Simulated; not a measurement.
# I4GeCu, r2SCAN: a self-consistent calculation at fixed positions

Program: an electronic-structure code (development build), plane waves with its own PAW datasets. The cell is a known structure type with other elements put in, at an estimated volume. It was generated, and needn't be a real material.

## Input

Lengths are in Å, energies in eV and positions fractional. Keys for the starting density, mixing and convergence are left out.

```yaml
crystal:
  lattice:
    - [0.0, 6.126112, 0.0]
    - [6.126112, 0.0, 0.0]
    - [3.063056, 3.063056, -5.751797]
  atoms:
    - { symbol: I, position: [0.63705, 0.62495, 0.24778] }
    - { symbol: I, position: [0.37505, 0.88483, 0.75222] }
    - { symbol: I, position: [0.11517, 0.12727, 0.24778] }
    - { symbol: I, position: [0.87273, 0.36295, 0.75222] }
    - { symbol: Ge, position: [0.75, 0.25, 0.5] }
    - { symbol: Cu, position: [0.5, 0.5, 0.0] }
kpoints:
  mp_grid: { grid: [4, 4, 3], shift: [0.5, 0.5, 0.0] }
magnetization:
  spin_polarized: false
scf:
  occupations: { method: fermi_dirac }
  lower_state_search: "off"
hamiltonian:
  pseudopotentials: { kind: paw }
  xc: r2scan
basis:
  ecutwfc: 500
```

## Result

- Free energy: -41047.0926 eV per cell, -6841.1821 eV per atom (its zero depends on the PAW datasets)
- Energy extrapolated to zero smearing: -41047.0358 eV per cell
- Valence electrons: 101
- k-points at the start of the run: 24
- Spin: not polarised

Electrons near each atom are the smooth valence density's integral over a sphere (radii in Å: I 1.40, Ge 1.40, Cu 1.40). The spheres may overlap, only waves up to 11 Å⁻¹ are summed, and the values aren't ionic charges.

| Atom | Electrons |
|---|---|
| I 1 | 15.15 |
| I 2 | 15.15 |
| I 3 | 15.15 |
| I 4 | 15.15 |
| Ge 5 | 12.96 |
| Cu 6 | 18.39 |

Long-wave Fourier components of the smooth valence density, as its integral over the cell times exp(-iG·r), in electrons:

| h k l | d, Å | Re | Im |
|---|---|---|---|
| 0 0 1 | 5.752 | 6.01 | 0.00 |
| 0 1 0 | 5.407 | -16.0 | -13.5 |
| 0 1 1 | 5.407 | -16.0 | 13.5 |
| 1 0 0 | 5.407 | -16.0 | 13.5 |
| 1 0 1 | 5.407 | -16.0 | -13.5 |
| 1 1 1 | 4.332 | 5.25 | 0.00 |
| 1 -1 0 | 4.332 | 5.25 | 0.00 |
| 1 1 0 | 3.460 | 25.8 | -45.1 |
| 1 1 2 | 3.460 | 25.8 | 45.1 |
| 1 -1 1 | 3.460 | 25.8 | -45.1 |
| 1 -1 -1 | 3.460 | 25.8 | 45.1 |
| 0 1 2 | 3.250 | -15.9 | -8.69 |
| 0 1 -1 | 3.250 | -15.9 | 8.69 |
| 1 0 2 | 3.250 | -15.9 | 8.69 |

This state isn't known to be the ground state.
